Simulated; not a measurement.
# LuOs2O4, PBE +U: a self-consistent calculation at fixed positions

Program: an electronic-structure code (development build), plane waves with its own PAW datasets. The cell is a known structure type with other elements put in, at an estimated volume. It was generated, and needn't be a real material.

## Input

Lengths are in Å, energies in eV and positions fractional. Keys for the starting density, mixing and convergence are left out.

```yaml
crystal:
  lattice:
    - [3.508628, 0.0, 0.0]
    - [-1.754314, 3.038564, 0.0]
    - [0.0, -2.025706, 8.593284]
  atoms:
    - { symbol: Lu, position: [0.0, 0.0, 0.0] }
    - { symbol: Os, position: [0.21518, 0.43036, 0.64554], spin: 2, spin_axis: [1.0, 0.0, 0.0] }
    - { symbol: Os, position: [0.78482, 0.56964, 0.35446], spin: 2, spin_axis: [-0.5, 0.86602, 0.0] }
    - { symbol: O, position: [0.1281, 0.2562, 0.3843] }
    - { symbol: O, position: [0.8719, 0.7438, 0.6157] }
    - { symbol: O, position: [0.2926, 0.5852, 0.8778] }
    - { symbol: O, position: [0.7074, 0.4148, 0.1222] }
kpoints:
  mp_grid: { grid: [6, 6, 2], shift: [0.0, 0.0, 0.5] }
magnetization:
  noncollinear: true
  spin_orbit: false
scf:
  occupations: { method: cold, width: 0.0432 }
hamiltonian:
  pseudopotentials: { kind: paw }
  xc: pbe
  hubbard:
    projectors: all-electron-ortho-atomic
    sites: [{ species: Os, l: d, u_eff: 0.54 }]
basis:
  ecutwfc: 420
```

## Result

- Free energy: -39766.4797 eV per cell, -5680.9257 eV per atom (its zero depends on the PAW datasets)
- Energy extrapolated to zero smearing: -39766.4791 eV per cell
- Valence electrons: 81
- k-points at the start of the run: 72
- Spin: spinor wavefunctions, with every site's spin moment under 0.01 μB

Electrons near each atom are the smooth valence density's integral over a sphere (radii in Å: Lu 1.40, Os 1.40, O 0.95). The spheres may overlap, only waves up to 11 Å⁻¹ are summed, and the values aren't ionic charges.

| Atom | Electrons |
|---|---|
| Lu 1 | 22.99 |
| Os 2 | 15.01 |
| Os 3 | 15.01 |
| O 4 | 5.73 |
| O 5 | 5.73 |
| O 6 | 5.76 |
| O 7 | 5.76 |

Eigenvalues of the Hubbard occupation matrices (spin and orbital together):

- Os 2 5d: 0.34 0.34 0.54 0.54 0.54 0.54 0.94 0.94 0.94 0.94
- Os 3 5d: 0.34 0.34 0.54 0.54 0.54 0.54 0.94 0.94 0.94 0.94

Long-wave Fourier components of the smooth valence density, as its integral over the cell times exp(-iG·r), in electrons:

| h k l | d, Å | Re | Im |
|---|---|---|---|
| 0 0 1 | 8.593 | 5.22 | 0.00 |
| 0 0 2 | 4.297 | 15.8 | 0.00 |
| 0 1 -1 | 3.018 | 24.8 | 0.00 |
| 1 0 0 | 3.018 | 24.8 | 0.00 |
| 1 -1 0 | 3.018 | 24.8 | 0.00 |
| 0 1 0 | 2.958 | -7.16 | 0.00 |
| 1 0 -1 | 2.958 | -7.16 | 0.00 |
| 1 -1 1 | 2.958 | -7.16 | 0.00 |
| 0 0 3 | 2.864 | 31.6 | 0.00 |
| 0 1 -2 | 2.748 | 22.8 | 0.00 |
| 1 0 1 | 2.748 | 22.8 | 0.00 |
| 1 -1 -1 | 2.748 | 22.8 | 0.00 |
| 0 1 1 | 2.618 | 16.6 | 0.00 |
| 1 0 -2 | 2.618 | 16.6 | 0.00 |

This state isn't known to be the ground state.
